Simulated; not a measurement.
# O3CoNd, r2SCAN: a self-consistent calculation at fixed positions

Program: an electronic-structure code (development build), plane waves with its own PAW datasets. The cell is strained, with displaced atoms. It was generated, and needn't be a real material.

## Input

Lengths are in Å, energies in eV and positions fractional. Keys for the starting density, mixing and convergence are left out.

```yaml
crystal:
  lattice:
    - [3.751364, 0.043318, 0.06691]
    - [0.043318, 3.844802, -0.100621]
    - [0.06691, -0.100621, 3.733018]
  atoms:
    - { symbol: O, position: [0.500566, 0.497763, 0.003695] }
    - { symbol: O, position: [0.995535, 0.506338, 0.510111] }
    - { symbol: O, position: [0.520859, 0.999906, 0.485112] }
    - { symbol: Co, position: [0.499627, 0.523497, 0.474892] }
    - { symbol: Nd, position: [0.997816, 0.012124, 0.059398] }
kpoints:
  mp_grid: { grid: [5, 5, 5], shift: [0.0, 0.0, 0.5] }
magnetization:
  spin_polarized: false
scf:
  occupations: { method: gaussian, width: 0.136 }
  lower_state_search: standard
hamiltonian:
  pseudopotentials: { kind: paw }
  xc: r2scan
basis:
  ecutwfc: 500
```

## Result

- Free energy: -14183.4096 eV per cell, -2836.6819 eV per atom (its zero depends on the PAW datasets)
- Energy extrapolated to zero smearing: -14183.3098 eV per cell
- Valence electrons: 49
- k-points at the start of the run: 63
- Spin: not polarised

Electrons near each atom are the smooth valence density's integral over a sphere (radii in Å: O 0.95, Co 1.39, Nd 1.40). The spheres may overlap, only waves up to 11 Å⁻¹ are summed, and the values aren't ionic charges.

| Atom | Electrons |
|---|---|
| O 1 | 5.78 |
| O 2 | 5.76 |
| O 3 | 5.76 |
| Co 4 | 18.25 |
| Nd 5 | 11.43 |

Long-wave Fourier components of the smooth valence density, as its integral over the cell times exp(-iG·r), in electrons:

| h k l | d, Å | Re | Im |
|---|---|---|---|
| 0 1 0 | 3.840 | -10.4 | 1.51 |
| 1 0 0 | 3.749 | -10.4 | 0.91 |
| 0 0 1 | 3.727 | -10.8 | -5.43 |
| 0 1 -1 | 2.749 | 12.6 | -1.55 |
| 1 1 0 | 2.716 | 13.2 | -1.42 |
| 1 0 1 | 2.693 | 12.7 | 0.01 |
| 1 -1 0 | 2.651 | 12.9 | 2.44 |
| 0 1 1 | 2.606 | 12.2 | -2.99 |
| 1 0 -1 | 2.596 | 12.1 | -1.15 |
| 1 -1 1 | 2.227 | 4.42 | -4.60 |
| 1 1 -1 | 2.207 | 4.17 | 3.87 |
| 1 1 1 | 2.183 | 3.45 | -2.19 |
| 1 -1 -1 | 2.099 | 2.82 | 1.36 |
| 0 2 0 | 1.920 | 20.1 | -3.25 |

This state isn't known to be the ground state.
